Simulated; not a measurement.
# As4Ni2Cs2, PBE: a self-consistent calculation at fixed positions

Program: an electronic-structure code (development build), plane waves with its own PAW datasets. The cell is a known structure type with other elements put in, at an estimated volume. It was generated, and needn't be a real material.

## Input

Lengths are in Å, energies in eV and positions fractional. Keys for the starting density, mixing and convergence are left out.

```yaml
crystal:
  lattice:
    - [0.0, 4.480762, 4.480762]
    - [4.480762, 0.0, 4.480762]
    - [4.480762, 4.480762, 0.0]
  atoms:
    - { symbol: As, position: [0.125, 0.125, 0.125] }
    - { symbol: As, position: [0.625, 0.125, 0.125] }
    - { symbol: As, position: [0.125, 0.125, 0.625] }
    - { symbol: As, position: [0.125, 0.625, 0.125] }
    - { symbol: Ni, position: [0.0, 0.0, 0.0] }
    - { symbol: Ni, position: [0.25, 0.25, 0.25] }
    - { symbol: Cs, position: [0.5, 0.5, 0.5] }
    - { symbol: Cs, position: [0.75, 0.75, 0.75] }
kpoints:
  mp_grid: { grid: [4, 4, 4], shift: [0.0, 0.0, 0.0] }
magnetization:
  spin_polarized: false
scf:
  occupations: { method: methfessel_paxton, width: 0.0347 }
  lower_state_search: "off"
hamiltonian:
  pseudopotentials: { kind: paw }
  xc: pbe
basis:
  ecutwfc: 420
```

## Result

- Free energy: -42438.4870 eV per cell, -5304.8109 eV per atom (its zero depends on the PAW datasets)
- Energy extrapolated to zero smearing: -42438.4879 eV per cell
- Valence electrons: 114
- k-points at the start of the run: 8
- Spin: not polarised

Electrons near each atom are the smooth valence density's integral over a sphere (radii in Å: As 1.40, Ni 1.38, Cs 1.40). The spheres may overlap, only waves up to 11 Å⁻¹ are summed, and the values aren't ionic charges.

| Atom | Electrons |
|---|---|
| As 1 | 15.06 |
| As 2 | 15.06 |
| As 3 | 15.06 |
| As 4 | 15.06 |
| Ni 5 | 19.96 |
| Ni 6 | 19.96 |
| Cs 7 | 6.69 |
| Cs 8 | 6.69 |

Long-wave Fourier components of the smooth valence density, as its integral over the cell times exp(-iG·r), in electrons:

| h k l | d, Å | Re | Im |
|---|---|---|---|
| 0 0 1 | 5.174 | 28.5 | -28.5 |
| 0 1 0 | 5.174 | 28.5 | -28.5 |
| 1 0 0 | 5.174 | 28.5 | -28.5 |
| 1 1 1 | 5.174 | 28.5 | 28.5 |
| 1 2 1 | 3.168 | 34.5 | 0.00 |
| 2 1 1 | 3.168 | 34.5 | 0.00 |
| 0 1 -1 | 3.168 | 34.5 | 0.00 |
| 1 0 -1 | 3.168 | 34.5 | 0.00 |
| 1 1 2 | 3.168 | 34.5 | 0.00 |
| 1 -1 0 | 3.168 | 34.5 | 0.00 |
| 0 1 2 | 2.702 | -2.61 | -2.61 |
| 0 2 1 | 2.702 | -2.61 | -2.61 |
| 1 0 2 | 2.702 | -2.61 | -2.61 |
| 1 1 -1 | 2.702 | -2.61 | 2.61 |

This state isn't known to be the ground state.
